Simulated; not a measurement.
# F2Sr2Se2Cu2, r2SCAN: a self-consistent calculation at fixed positions

Program: an electronic-structure code (development build), plane waves with its own PAW datasets. The cell matches entry 1528748 of the Crystallography Open Database, at 1.012 times its volume per atom.

## Input

Lengths are in Å, energies in eV and positions fractional. Keys for the starting density, mixing and convergence are left out.

```yaml
crystal:
  lattice:
    - [4.07930091, 0.0, 0.0]
    - [0.0, 4.07930091, 0.0]
    - [0.0, 0.0, 8.87747443]
  atoms:
    - { symbol: F, position: [0.25, 0.75, 0.5] }
    - { symbol: F, position: [0.75, 0.25, 0.5] }
    - { symbol: Sr, position: [0.25, 0.25, 0.1601] }
    - { symbol: Sr, position: [0.75, 0.75, 0.8399] }
    - { symbol: Se, position: [0.25, 0.25, 0.6708] }
    - { symbol: Se, position: [0.75, 0.75, 0.3292] }
    - { symbol: Cu, position: [0.25, 0.75, 0.0] }
    - { symbol: Cu, position: [0.75, 0.25, 0.0] }
kpoints:
  mp_grid: { grid: [5, 5, 2], shift: [0.0, 0.0, 0.5] }
magnetization:
  spin_polarized: false
scf:
  occupations: { method: gaussian, width: 0.0434 }
  lower_state_search: "off"
hamiltonian:
  pseudopotentials: { kind: paw }
  xc: r2scan
basis:
  ecutwfc: 500
```

## Result

- Free energy: -32940.8792 eV per cell, -4117.6099 eV per atom (its zero depends on the PAW datasets)
- Energy extrapolated to zero smearing: -32940.8758 eV per cell
- Valence electrons: 104
- k-points at the start of the run: 6
- Spin: not polarised

Electrons near each atom are the smooth valence density's integral over a sphere (radii in Å: F 0.96, Sr 1.40, Se 1.40, Cu 1.40). The spheres may overlap, only waves up to 11 Å⁻¹ are summed, and the values aren't ionic charges.

| Atom | Electrons |
|---|---|
| F 1 | 6.60 |
| F 2 | 6.60 |
| Sr 3 | 8.40 |
| Sr 4 | 8.40 |
| Se 5 | 14.63 |
| Se 6 | 14.63 |
| Cu 7 | 18.70 |
| Cu 8 | 18.70 |

Long-wave Fourier components of the smooth valence density, as its integral over the cell times exp(-iG·r), in electrons:

| h k l | d, Å | Re | Im |
|---|---|---|---|
| 0 0 1 | 8.877 | 18.0 | 0.00 |
| 0 0 2 | 4.439 | 25.9 | 0.00 |
| 0 1 1 | 3.707 | 11.8 | 0.00 |
| 0 1 -1 | 3.707 | -11.8 | 0.00 |
| 1 0 1 | 3.707 | 11.8 | 0.00 |
| 1 0 -1 | 3.707 | -11.8 | 0.00 |
| 0 1 2 | 3.003 | -26.4 | 0.00 |
| 0 1 -2 | 3.003 | 26.4 | 0.00 |
| 1 0 2 | 3.003 | -26.4 | 0.00 |
| 1 0 -2 | 3.003 | 26.4 | 0.00 |
| 0 0 3 | 2.959 | 30.4 | 0.00 |
| 1 1 0 | 2.885 | 9.67 | 0.00 |
| 1 -1 0 | 2.885 | -9.67 | 0.00 |
| 1 1 1 | 2.743 | 22.6 | 0.00 |

This state isn't known to be the ground state.
